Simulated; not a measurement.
# La2Pd2K2O6, a composed functional: a self-consistent calculation at fixed positions

Program: an electronic-structure code (development build), plane waves with its own PAW datasets. The cell is strained, with displaced atoms. It was generated, and needn't be a real material.

## Input

Lengths are in Å, energies in eV and positions fractional. Keys for the starting density, mixing and convergence are left out.

```yaml
crystal:
  lattice:
    - [0.180699, 3.997913, -0.058663]
    - [6.581373, -1.694544, -0.009769]
    - [2.036737, 0.196553, -7.228118]
  atoms:
    - { symbol: La, position: [0.695211, 0.267508, 0.93532] }
    - { symbol: La, position: [0.371691, 0.719109, 0.083833] }
    - { symbol: Pd, position: [0.053584, 0.98947, 0.209665] }
    - { symbol: Pd, position: [0.012805, 0.017237, 0.765472] }
    - { symbol: K, position: [0.330435, 0.701005, 0.585834] }
    - { symbol: K, position: [0.710056, 0.288815, 0.437926] }
    - { symbol: O, position: [0.857879, 0.666896, 0.849098] }
    - { symbol: O, position: [0.209145, 0.353378, 0.11877] }
    - { symbol: O, position: [0.412783, 0.960886, 0.803108] }
    - { symbol: O, position: [0.509241, 0.006249, 0.181285] }
    - { symbol: O, position: [0.217331, 0.314916, 0.68544] }
    - { symbol: O, position: [0.873334, 0.710902, 0.298158] }
kpoints:
  mp_grid: { grid: [5, 3, 3], shift: [0.0, 0.0, 0.0] }
magnetization:
  spin_polarized: false
scf:
  occupations: { method: tetrahedron }
  lower_state_search: "off"
hamiltonian:
  pseudopotentials: { kind: paw }
  xc: { exchange: rpw86, correlation: lyp }
basis:
  ecutwfc: 420
```

## Result

- Free energy: -33195.5492 eV per cell, -2766.2958 eV per atom (its zero depends on the PAW datasets)
- Valence electrons: 112
- k-points at the start of the run: 23
- Spin: not polarised

Electrons near each atom are the smooth valence density's integral over a sphere (radii in Å: La 1.40, Pd 1.40, K 1.40, O 0.95). The spheres may overlap, only waves up to 11 Å⁻¹ are summed, and the values aren't ionic charges.

| Atom | Electrons |
|---|---|
| La 1 | 8.34 |
| La 2 | 8.40 |
| Pd 3 | 18.09 |
| Pd 4 | 17.98 |
| K 5 | 7.92 |
| K 6 | 7.88 |
| O 7 | 5.59 |
| O 8 | 5.63 |
| O 9 | 5.85 |
| O 10 | 5.92 |
| O 11 | 5.66 |
| O 12 | 5.74 |

Long-wave Fourier components of the smooth valence density, as its integral over the cell times exp(-iG·r), in electrons:

| h k l | d, Å | Re | Im |
|---|---|---|---|
| 0 0 1 | 7.214 | 15.5 | 1.44 |
| 0 1 0 | 6.396 | 26.4 | 1.00 |
| 0 1 1 | 5.611 | 12.9 | 0.13 |
| 0 1 -1 | 4.243 | 3.75 | 0.90 |
| 1 0 0 | 3.893 | 15.8 | -8.51 |
| 1 -1 0 | 3.721 | 10.0 | -4.70 |
| 0 0 2 | 3.607 | -26.8 | -7.39 |
| 1 0 1 | 3.597 | 3.06 | -0.84 |
| 0 1 2 | 3.592 | -27.9 | -7.27 |
| 1 -1 -1 | 3.381 | 7.08 | -2.43 |
| 1 0 -1 | 3.277 | -0.67 | -2.76 |
| 0 2 1 | 3.276 | 12.4 | 0.38 |
| 1 -1 1 | 3.238 | -1.24 | 0.67 |
| 0 2 0 | 3.198 | 3.88 | 1.15 |

This state isn't known to be the ground state.
